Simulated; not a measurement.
# La4Ir4Si4, PBE: a self-consistent calculation at fixed positions

Program: an electronic-structure code (development build), plane waves with its own PAW datasets. The cell is a crystal's, with a point defect. It was generated, and needn't be a real material.

## Input

Lengths are in Å, energies in eV and positions fractional. Keys for the starting density, mixing and convergence are left out.

```yaml
crystal:
  lattice:
    - [6.233947, 0.036062, 0.039561]
    - [0.036062, 6.146213, -0.029354]
    - [0.039561, -0.029354, 6.185642]
  atoms:
    - { symbol: La, position: [0.120385, 0.114256, 0.138235] }
    - { symbol: La, position: [0.37323, 0.875306, 0.628692] }
    - { symbol: La, position: [0.614762, 0.349977, 0.885683] }
    - { symbol: La, position: [0.860822, 0.617657, 0.363687] }
    - { symbol: Ir, position: [0.418665, 0.422306, 0.419392] }
    - { symbol: Ir, position: [0.067298, 0.580564, 0.929829] }
    - { symbol: Si, position: [0.919898, 0.108324, 0.584354] }
    - { symbol: Ir, position: [0.555148, 0.897192, 0.080054] }
    - { symbol: Si, position: [0.869554, 0.838367, 0.828248] }
    - { symbol: Si, position: [0.66216, 0.15308, 0.338209] }
    - { symbol: Si, position: [0.361699, 0.651752, 0.167075] }
    - { symbol: Ir, position: [0.167291, 0.338697, 0.659345] }
kpoints:
  mp_grid: { grid: [3, 3, 3], shift: [0.0, 0.5, 0.5] }
magnetization:
  spin_polarized: false
scf:
  occupations: { method: fermi_dirac }
hamiltonian:
  pseudopotentials: { kind: paw }
  xc: pbe
basis:
  ecutwfc: 420
```

## Result

- Free energy: -75290.1756 eV per cell, -6274.1813 eV per atom (its zero depends on the PAW datasets)
- Energy extrapolated to zero smearing: -75290.0549 eV per cell
- Valence electrons: 128
- k-points at the start of the run: 14
- Spin: not polarised

Electrons near each atom are the smooth valence density's integral over a sphere (radii in Å: La 1.40, Ir 1.40, Si 1.40). The spheres may overlap, only waves up to 11 Å⁻¹ are summed, and the values aren't ionic charges.

| Atom | Electrons |
|---|---|
| La 1 | 8.32 |
| La 2 | 8.30 |
| La 3 | 8.31 |
| La 4 | 8.30 |
| Ir 5 | 16.71 |
| Ir 6 | 16.54 |
| Si 7 | 4.16 |
| Ir 8 | 16.50 |
| Si 9 | 4.14 |
| Si 10 | 4.02 |
| Si 11 | 4.90 |
| Ir 12 | 16.74 |

Long-wave Fourier components of the smooth valence density, as its integral over the cell times exp(-iG·r), in electrons:

| h k l | d, Å | Re | Im |
|---|---|---|---|
| 1 0 0 | 6.233 | -5.57 | -17.1 |
| 0 0 1 | 6.185 | 4.72 | 2.29 |
| 0 1 0 | 6.146 | -17.1 | -3.49 |
| 1 0 1 | 4.419 | 15.2 | 22.5 |
| 1 1 0 | 4.402 | -21.0 | 9.18 |
| 0 1 -1 | 4.381 | 3.92 | 22.7 |
| 1 0 -1 | 4.362 | -4.74 | -4.36 |
| 1 -1 0 | 4.351 | -1.04 | 12.2 |
| 0 1 1 | 4.339 | 17.3 | 7.79 |
| 1 1 1 | 3.590 | -11.8 | -6.73 |
| 1 -1 1 | 3.585 | -24.8 | -6.97 |
| 1 1 -1 | 3.583 | -6.13 | 3.46 |
| 1 -1 -1 | 3.532 | -18.8 | 8.03 |
| 2 0 0 | 3.117 | 14.9 | -12.0 |

This state isn't known to be the ground state.
